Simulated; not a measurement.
# La, r2SCAN: a self-consistent calculation at fixed positions

Program: an electronic-structure code (development build), plane waves with its own PAW datasets. The system is an isolated atom, molecule or cluster in a periodic box.

## Input

Lengths are in Å, energies in eV and positions fractional. Keys for the starting density, mixing and convergence are left out.

```yaml
crystal:
  lattice:
    - [8.884645, 0.0, 0.0]
    - [0.0, 8.472513, 0.0]
    - [0.0, 0.0, 8.256899]
  atoms:
    - { symbol: La, position: [0.728829, 0.464734, 0.77247] }
kpoints:
  mp_grid: { grid: [1, 1, 1], shift: [0.0, 0.0, 0.0] }
magnetization:
  spin_polarized: false
scf:
  occupations: { method: fermi_dirac }
  lower_state_search: "off"
hamiltonian:
  pseudopotentials: { kind: paw }
  xc: r2scan
basis:
  ecutwfc: 500
```

## Result

- Free energy: -6260.3681 eV per cell, -6260.3681 eV per atom (its zero depends on the PAW datasets)
- Energy extrapolated to zero smearing: -6260.1938 eV per cell
- Valence electrons: 11
- k-points at the start of the run: 1
- Spin: not polarised

Electrons near each atom are the smooth valence density's integral over a sphere (radii in Å: La 1.40). The spheres may overlap, only waves up to 11 Å⁻¹ are summed, and the values aren't ionic charges.

| Atom | Electrons |
|---|---|
| La 1 | 8.02 |

Long-wave Fourier components of the smooth valence density, as its integral over the cell times exp(-iG·r), in electrons:

| h k l | d, Å | Re | Im |
|---|---|---|---|
| 1 0 0 | 8.885 | -1.23 | 9.20 |
| 0 1 0 | 8.473 | -8.89 | -2.00 |
| 0 0 1 | 8.257 | 1.27 | 8.92 |
| 1 1 0 | 6.131 | 2.75 | -7.43 |
| 1 -1 0 | 6.131 | -0.70 | -7.89 |
| 1 0 1 | 6.048 | -7.85 | 0.06 |
| 1 0 -1 | 6.048 | 7.55 | 2.12 |
| 0 1 1 | 5.913 | 0.62 | -7.70 |
| 0 1 -1 | 5.913 | -2.74 | 7.22 |
| 1 1 1 | 4.923 | 6.69 | 1.45 |
| 1 1 -1 | 4.923 | -6.02 | -3.26 |
| 1 -1 1 | 4.923 | 6.67 | -1.56 |
| 1 -1 -1 | 4.923 | -6.84 | -0.36 |
| 2 0 0 | 4.442 | -6.22 | -1.69 |

This state isn't known to be the ground state.
